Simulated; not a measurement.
# Eu2O2, PBE +U with spin-orbit coupling: a self-consistent calculation at fixed positions

Program: an electronic-structure code (development build), plane waves with its own PAW datasets. The cell is strained, with displaced atoms. It was generated, and needn't be a real material.

## Input

Lengths are in Å, energies in eV and positions fractional. Keys for the starting density, mixing and convergence are left out.

```yaml
crystal:
  lattice:
    - [-2.730769, 5.25513, 2.618522]
    - [2.664633, 0.01513, 2.522125]
    - [2.65011, 2.572409, 0.029654]
  atoms:
    - { symbol: Eu, position: [0.015687, 0.02486, 0.98202], spin: 7, spin_axis: [0.71752, 0.69649, 0.00803] }
    - { symbol: Eu, position: [0.498365, 0.520036, 0.993171], spin: 7, spin_axis: [0.71752, 0.69649, 0.00803] }
    - { symbol: O, position: [0.233937, 0.875963, 0.418959] }
    - { symbol: O, position: [0.723609, 0.248423, 0.592842] }
kpoints:
  mp_grid: { grid: [3, 6, 6], shift: [0.0, 0.5, 0.5] }
magnetization:
  noncollinear: true
  spin_orbit: true
scf:
  occupations: { method: cold, width: 0.0189 }
hamiltonian:
  pseudopotentials: { kind: paw_fr }
  xc: pbe
  hubbard:
    projectors: all-electron-ortho-atomic
    sites: [{ species: Eu, l: f, u_eff: 2.21 }]
basis:
  ecutwfc: 420
```

## Result

- Free energy: -18691.5362 eV per cell, -4672.8840 eV per atom (its zero depends on the PAW datasets)
- Energy extrapolated to zero smearing: -18691.5362 eV per cell
- Valence electrons: 46
- k-points at the start of the run: 108
- Spin: spinor wavefunctions
- Total spin moment of the cell: about (2.6, 13.3, -3.0) μB

Electrons near each atom are the smooth valence density's integral over a sphere (radii in Å: Eu 1.40, O 0.95). The spheres may overlap, only waves up to 11 Å⁻¹ are summed, and the values aren't ionic charges. The spin moments are the program's own, under a smooth weight round each atom that overlaps its neighbours', so an atom can show some of a neighbour's spin and they needn't add up to the total.

| Atom | Electrons | Spin moment (x, y, z), μB |
|---|---|---|
| Eu 1 | 14.93 | 1.18, 6.18, -1.42 |
| Eu 2 | 14.94 | 1.19, 6.16, -1.35 |
| O 3 | 5.64 | 0.02, 0.09, -0.02 |
| O 4 | 5.59 | 0.01, 0.03, -0.01 |

Eigenvalues of the Hubbard occupation matrices (spin and orbital together):

- Eu 1 4f: 0.00 0.00 0.00 0.00 0.00 0.00 0.01 0.95 0.97 0.97 0.98 0.99 0.99 0.99
- Eu 2 4f: 0.00 0.00 0.00 0.00 0.00 0.01 0.01 0.92 0.97 0.97 0.98 0.98 0.99 0.99

Long-wave Fourier components of the smooth valence density, as its integral over the cell times exp(-iG·r), in electrons:

| h k l | d, Å | Re | Im |
|---|---|---|---|
| 1 0 0 | 6.113 | -0.44 | -1.60 |
| 0 1 1 | 3.186 | 1.30 | -0.14 |
| 1 0 1 | 3.092 | -4.59 | -0.84 |
| 2 0 0 | 3.056 | 10.8 | -4.17 |
| 0 1 0 | 3.048 | 3.32 | -1.68 |
| 1 1 1 | 3.007 | 10.8 | 0.53 |
| 1 -1 0 | 2.979 | 12.1 | -2.34 |
| 0 0 1 | 2.959 | 11.6 | 1.80 |
| 1 -1 -1 | 2.674 | 24.6 | 4.77 |
| 2 0 1 | 2.595 | 24.1 | 1.50 |
| 1 1 0 | 2.530 | 23.3 | -4.91 |
| 2 -1 0 | 2.417 | -1.90 | -3.00 |
| 2 1 1 | 2.382 | -0.79 | -1.24 |
| 1 0 -1 | 2.374 | 3.85 | -0.68 |

This state isn't known to be the ground state.
